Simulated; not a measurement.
# Ni4F24Pt4, r2SCAN: a self-consistent calculation at fixed positions

Program: an electronic-structure code (development build), plane waves with its own PAW datasets. The cell is disordered. It was generated, and needn't be a real material.

## Input

Lengths are in Å, energies in eV and positions fractional. Keys for the starting density, mixing and convergence are left out.

```yaml
crystal:
  lattice:
    - [7.715419, -0.855828, -0.628176]
    - [-0.66972, 8.320548, 0.06557]
    - [-1.646799, 1.833639, 6.952929]
  atoms:
    - { symbol: Ni, position: [0.91593, 0.28073, 0.622079] }
    - { symbol: Ni, position: [0.340153, 0.264705, 0.299074] }
    - { symbol: Ni, position: [0.187962, 0.602052, 0.599527] }
    - { symbol: Ni, position: [0.872862, 0.606917, 0.762937] }
    - { symbol: F, position: [0.2249, 0.324246, 0.55465] }
    - { symbol: F, position: [0.506705, 0.072068, 0.850711] }
    - { symbol: F, position: [0.225049, 0.762083, 0.264653] }
    - { symbol: F, position: [0.589596, 0.148019, 0.605846] }
    - { symbol: F, position: [0.073566, 0.886963, 0.487926] }
    - { symbol: F, position: [0.930562, 0.173699, 0.057564] }
    - { symbol: F, position: [0.122747, 0.085307, 0.60451] }
    - { symbol: F, position: [0.728247, 0.314094, 0.886211] }
    - { symbol: F, position: [0.532764, 0.550034, 0.779949] }
    - { symbol: F, position: [0.450272, 0.791236, 0.76909] }
    - { symbol: F, position: [0.081572, 0.397521, 0.01554] }
    - { symbol: F, position: [0.634037, 0.836478, 0.609028] }
    - { symbol: F, position: [0.800745, 0.852622, 0.341825] }
    - { symbol: F, position: [0.649542, 0.524952, 0.071741] }
    - { symbol: F, position: [0.882382, 0.427773, 0.119203] }
    - { symbol: F, position: [0.372281, 0.527231, 0.960742] }
    - { symbol: F, position: [0.373625, 0.974811, 0.527728] }
    - { symbol: F, position: [0.220218, 0.609917, 0.092584] }
    - { symbol: F, position: [0.426504, 0.314416, 0.921732] }
    - { symbol: F, position: [0.498095, 0.334952, 0.660526] }
    - { symbol: F, position: [0.182029, 0.783241, 0.836364] }
    - { symbol: F, position: [0.435611, 0.832616, 0.040992] }
    - { symbol: F, position: [0.022447, 0.235109, 0.339542] }
    - { symbol: F, position: [0.869778, 0.964447, 0.56829] }
    - { symbol: Pt, position: [0.528751, 0.617325, 0.384291] }
    - { symbol: Pt, position: [0.197676, 0.040955, 0.986737] }
    - { symbol: Pt, position: [0.789902, 0.849269, 0.982076] }
    - { symbol: Pt, position: [0.667568, 0.144385, 0.222682] }
kpoints:
  mp_grid: { grid: [3, 3, 3], shift: [0.0, 0.5, 0.5] }
magnetization:
  spin_polarized: false
scf:
  occupations: { method: fermi_dirac }
  lower_state_search: "off"
hamiltonian:
  pseudopotentials: { kind: paw }
  xc: r2scan
basis:
  ecutwfc: 500
```

## Result

- Free energy: -92871.5493 eV per cell, -2902.2359 eV per atom (its zero depends on the PAW datasets)
- Energy extrapolated to zero smearing: -92870.3256 eV per cell
- Valence electrons: 312
- k-points at the start of the run: 14
- Spin: not polarised

Electrons near each atom are the smooth valence density's integral over a sphere (radii in Å: Ni 1.38, F 0.96, Pt 1.40). The spheres may overlap, only waves up to 11 Å⁻¹ are summed, and the values aren't ionic charges.

| Atom | Electrons |
|---|---|
| Ni 1 | 16.58 |
| Ni 2 | 16.54 |
| Ni 3 | 16.53 |
| Ni 4 | 16.56 |
| F 5 | 6.52 |
| F 6 | 6.45 |
| F 7 | 6.51 |
| F 8 | 6.48 |
| F 9 | 6.44 |
| F 10 | 6.49 |
| F 11 | 6.46 |
| F 12 | 6.48 |
| F 13 | 6.49 |
| F 14 | 6.44 |
| F 15 | 6.49 |
| F 16 | 6.48 |
| F 17 | 6.52 |
| F 18 | 6.46 |
| F 19 | 6.46 |
| F 20 | 6.45 |
| F 21 | 6.44 |
| F 22 | 6.43 |
| F 23 | 6.48 |
| F 24 | 6.44 |
| F 25 | 6.50 |
| F 26 | 6.48 |
| F 27 | 6.50 |
| F 28 | 6.48 |
| Pt 29 | 16.21 |
| Pt 30 | 16.19 |
| Pt 31 | 16.17 |
| Pt 32 | 16.17 |

Long-wave Fourier components of the smooth valence density, as its integral over the cell times exp(-iG·r), in electrons:

| h k l | d, Å | Re | Im |
|---|---|---|---|
| 0 1 0 | 7.981 | -3.72 | -8.86 |
| 1 0 0 | 7.321 | -6.91 | -6.27 |
| 0 0 1 | 6.794 | 3.39 | 22.3 |
| 1 0 -1 | 5.902 | 0.55 | -1.53 |
| 0 1 1 | 5.876 | -18.1 | -7.29 |
| 1 -1 0 | 5.721 | 4.05 | 13.0 |
| 1 -1 -1 | 5.572 | -18.3 | -1.73 |
| 1 1 0 | 5.119 | 6.31 | 0.57 |
| 0 1 -1 | 4.675 | 15.5 | 16.1 |
| 1 0 1 | 4.388 | -10.5 | 19.9 |
| 1 1 -1 | 4.203 | -9.71 | -2.69 |
| 0 2 0 | 3.990 | -24.2 | -12.9 |
| 1 1 1 | 3.983 | 5.34 | -13.5 |
| 1 -2 -1 | 3.860 | 14.9 | -3.57 |

This state isn't known to be the ground state.
